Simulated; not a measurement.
# MoNi, PBE: a self-consistent calculation at fixed positions

Program: an electronic-structure code (development build), plane waves with its own PAW datasets. The cell is a known structure type with other elements put in, then strained and with its atoms displaced. It was generated, and needn't be a real material.

## Input

Lengths are in Å, energies in eV and positions fractional. Keys for the starting density, mixing and convergence are left out.

```yaml
crystal:
  lattice:
    - [3.216915, -0.006451, -0.029547]
    - [-0.006451, 3.229167, -0.010829]
    - [-0.029547, -0.010829, 3.182077]
  atoms:
    - { symbol: Mo, position: [0.485685, 0.495943, 0.501905] }
    - { symbol: Ni, position: [0.01963, 0.096625, 0.01279] }
kpoints:
  mp_grid: { grid: [6, 6, 6], shift: [0.5, 0.0, 0.0] }
magnetization:
  spin_polarized: false
scf:
  occupations: { method: fermi_dirac }
  lower_state_search: "off"
hamiltonian:
  pseudopotentials: { kind: paw }
  xc: pbe
basis:
  ecutwfc: 420
```

## Result

- Free energy: -10794.5896 eV per cell, -5397.2948 eV per atom (its zero depends on the PAW datasets)
- Energy extrapolated to zero smearing: -10794.5414 eV per cell
- Valence electrons: 32
- k-points at the start of the run: 108
- Spin: not polarised

Electrons near each atom are the smooth valence density's integral over a sphere (radii in Å: Mo 1.40, Ni 1.38). The spheres may overlap, only waves up to 11 Å⁻¹ are summed, and the values aren't ionic charges.

| Atom | Electrons |
|---|---|
| Mo 1 | 12.36 |
| Ni 2 | 17.61 |

Long-wave Fourier components of the smooth valence density, as the integral over the cell of the density times exp(-iG·r), in electrons:

| h k l | d, Å | Re | Im |
|---|---|---|---|
| 0 1 0 | 3.229 | 3.32 | -8.30 |
| 1 0 0 | 3.216 | 5.77 | -2.49 |
| 0 0 1 | 3.182 | 5.83 | -1.03 |
| 1 -1 0 | 2.284 | 15.6 | 5.72 |
| 1 0 -1 | 2.283 | 16.9 | 0.05 |
| 1 1 0 | 2.274 | 13.9 | -7.07 |
| 0 1 -1 | 2.274 | 15.3 | -5.59 |
| 0 1 1 | 2.259 | 14.1 | -7.20 |
| 1 0 1 | 2.241 | 16.4 | -1.90 |
| 1 1 -1 | 1.866 | 4.02 | -6.41 |
| 1 -1 -1 | 1.863 | 4.50 | 4.94 |
| 1 -1 1 | 1.848 | 5.22 | 3.61 |
| 1 1 1 | 1.835 | 2.98 | -7.36 |
| 0 2 0 | 1.615 | 5.73 | -7.84 |

This state isn't known to be the ground state. Spin polarisation was switched off, and a magnetic state may lie much lower.
